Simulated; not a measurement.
# Rh2Sm2, r2SCAN: a self-consistent calculation at fixed positions

Program: an electronic-structure code (development build), plane waves with its own PAW datasets. The cell matches entry 2310183 of the Crystallography Open Database, at 1.043 times its volume per atom.

## Input

Lengths are in Å, energies in eV and positions fractional. Keys for the starting density, mixing and convergence are left out.

```yaml
crystal:
  lattice:
    - [3.51313294, 0.0, 3.51313294]
    - [0.0, 3.51313294, 0.0]
    - [3.51313294, 0.0, -3.51313294]
  atoms:
    - { symbol: Rh, position: [0.0, 0.0, 0.0], spin: 1.0 }
    - { symbol: Rh, position: [0.5, 0.0, 0.5], spin: 1.0 }
    - { symbol: Sm, position: [0.0, 0.5, 0.5], spin: 5.0 }
    - { symbol: Sm, position: [0.5, 0.5, 0.0], spin: 5.0 }
kpoints:
  mp_grid: { grid: [4, 5, 4], shift: [0.0, 0.5, 0.0] }
magnetization:
  spin_polarized: true
scf:
  occupations: { method: gaussian, width: 0.0803 }
hamiltonian:
  pseudopotentials: { kind: paw }
  xc: r2scan
basis:
  ecutwfc: 500
```

## Result

- Free energy: -29348.9684 eV per cell, -7337.2421 eV per atom (its zero depends on the PAW datasets)
- Energy extrapolated to zero smearing: -29348.9555 eV per cell
- Valence electrons: 66
- k-points at the start of the run: 42 (the crystal's symmetry wasn't imposed)
- Spin: collinear
- Total spin moment of the cell: about 11.0 μB

Electrons near each atom are the smooth valence density's integral over a sphere (radii in Å: Rh 1.40, Sm 1.40). The spheres may overlap, only waves up to 11 Å⁻¹ are summed, and the values aren't ionic charges. The spin moments are the program's own, from other spheres that don't overlap.

| Atom | Electrons | Spin moment, μB |
|---|---|---|
| Rh 1 | 16.20 | -0.27 |
| Rh 2 | 16.20 | -0.27 |
| Sm 3 | 13.80 | 5.48 |
| Sm 4 | 13.80 | 5.48 |

Long-wave Fourier components of the smooth valence density, as its integral over the cell times exp(-iG·r), in electrons:

| h k l | d, Å | Re | Im |
|---|---|---|---|
| 0 1 0 | 3.513 | 4.32 | 0.00 |
| 1 0 1 | 3.513 | 4.30 | 0.00 |
| 1 0 -1 | 3.513 | 4.30 | 0.00 |
| 0 0 2 | 2.484 | 32.0 | 0.00 |
| 1 1 1 | 2.484 | 32.0 | 0.00 |
| 1 1 -1 | 2.484 | 32.0 | 0.00 |
| 1 -1 1 | 2.484 | 32.0 | 0.00 |
| 1 -1 -1 | 2.484 | 32.0 | 0.00 |
| 2 0 0 | 2.484 | 31.9 | 0.00 |
| 0 1 2 | 2.028 | 2.92 | 0.00 |
| 0 1 -2 | 2.028 | 2.92 | 0.00 |
| 2 1 0 | 2.028 | 3.00 | 0.00 |
| 2 -1 0 | 2.028 | 3.00 | 0.00 |
| 0 2 0 | 1.757 | 18.5 | 0.00 |

This state isn't known to be the ground state. An open f shell has many self-consistent states, and a run often ends in a higher one.
